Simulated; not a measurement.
# N4S4Ca2C4, a composed functional: a self-consistent calculation at fixed positions

Program: an electronic-structure code (development build), plane waves with its own PAW datasets. The cell is a known structure type with other elements put in, at an estimated volume. It was generated, and needn't be a real material.

## Input

Lengths are in Å, energies in eV and positions fractional. Keys for the starting density, mixing and convergence are left out.

```yaml
crystal:
  lattice:
    - [4.83351, 3.251277, 0.0]
    - [4.83351, -3.251277, 0.0]
    - [0.181, 0.0, -8.037625]
  atoms:
    - { symbol: "N", position: [0.7204, 0.1626, 0.4471] }
    - { symbol: "N", position: [0.8374, 0.2796, 0.0529] }
    - { symbol: "N", position: [0.2796, 0.8374, 0.5529] }
    - { symbol: "N", position: [0.1626, 0.7204, 0.9471] }
    - { symbol: S, position: [0.2433, 0.3501, 0.3261] }
    - { symbol: S, position: [0.6499, 0.7567, 0.1739] }
    - { symbol: S, position: [0.7567, 0.6499, 0.6739] }
    - { symbol: S, position: [0.3501, 0.2433, 0.8261] }
    - { symbol: Ca, position: [0.098, 0.902, 0.25] }
    - { symbol: Ca, position: [0.902, 0.098, 0.75] }
    - { symbol: C, position: [0.5198, 0.2412, 0.3972] }
    - { symbol: C, position: [0.7588, 0.4802, 0.1028] }
    - { symbol: C, position: [0.4802, 0.7588, 0.6028] }
    - { symbol: C, position: [0.2412, 0.5198, 0.8972] }
kpoints:
  mp_grid: { grid: [4, 4, 3], shift: [0.0, 0.0, 0.0] }
magnetization:
  spin_polarized: false
scf:
  occupations: { method: fermi_dirac }
  lower_state_search: "off"
hamiltonian:
  pseudopotentials: { kind: paw }
  xc: { exchange: r2scan, correlation: pbesol }
basis:
  ecutwfc: 500
```

## Result

- Free energy: -9845.3802 eV per cell, -703.2414 eV per atom (its zero depends on the PAW datasets)
- Energy extrapolated to zero smearing: -9845.3802 eV per cell
- Valence electrons: 80
- k-points at the start of the run: 17
- Spin: not polarised

Electrons near each atom are the smooth valence density's integral over a sphere (radii in Å: N 1.02, S 1.32, Ca 1.40, C 1.06). The spheres may overlap, only waves up to 11 Å⁻¹ are summed, and the values aren't ionic charges.

| Atom | Electrons |
|---|---|
| N 1 | 5.40 |
| N 2 | 5.40 |
| N 3 | 5.40 |
| N 4 | 5.40 |
| S 5 | 5.76 |
| S 6 | 5.76 |
| S 7 | 5.76 |
| S 8 | 5.76 |
| Ca 9 | 8.25 |
| Ca 10 | 8.25 |
| C 11 | 4.94 |
| C 12 | 4.94 |
| C 13 | 4.94 |
| C 14 | 4.94 |

Long-wave Fourier components of the smooth valence density, as its integral over the cell times exp(-iG·r), in electrons:

| h k l | d, Å | Re | Im |
|---|---|---|---|
| 0 1 0 | 5.395 | 4.62 | 0.00 |
| 1 0 0 | 5.395 | 4.62 | 0.00 |
| 1 1 0 | 4.832 | 14.2 | 0.00 |
| 1 0 1 | 4.506 | 7.59 | 0.00 |
| 0 1 1 | 4.506 | -7.59 | 0.00 |
| 0 1 -1 | 4.454 | -8.77 | 0.00 |
| 1 0 -1 | 4.454 | 8.77 | 0.00 |
| 0 0 2 | 4.019 | -6.07 | 0.00 |
| 1 -1 0 | 3.251 | -1.83 | 0.00 |
| 0 1 2 | 3.243 | 5.17 | 0.00 |
| 1 0 2 | 3.243 | 5.17 | 0.00 |
| 0 1 -2 | 3.204 | -18.7 | 0.00 |
| 1 0 -2 | 3.204 | -18.7 | 0.00 |
| 1 1 2 | 3.125 | -17.3 | 0.00 |

This state isn't known to be the ground state.
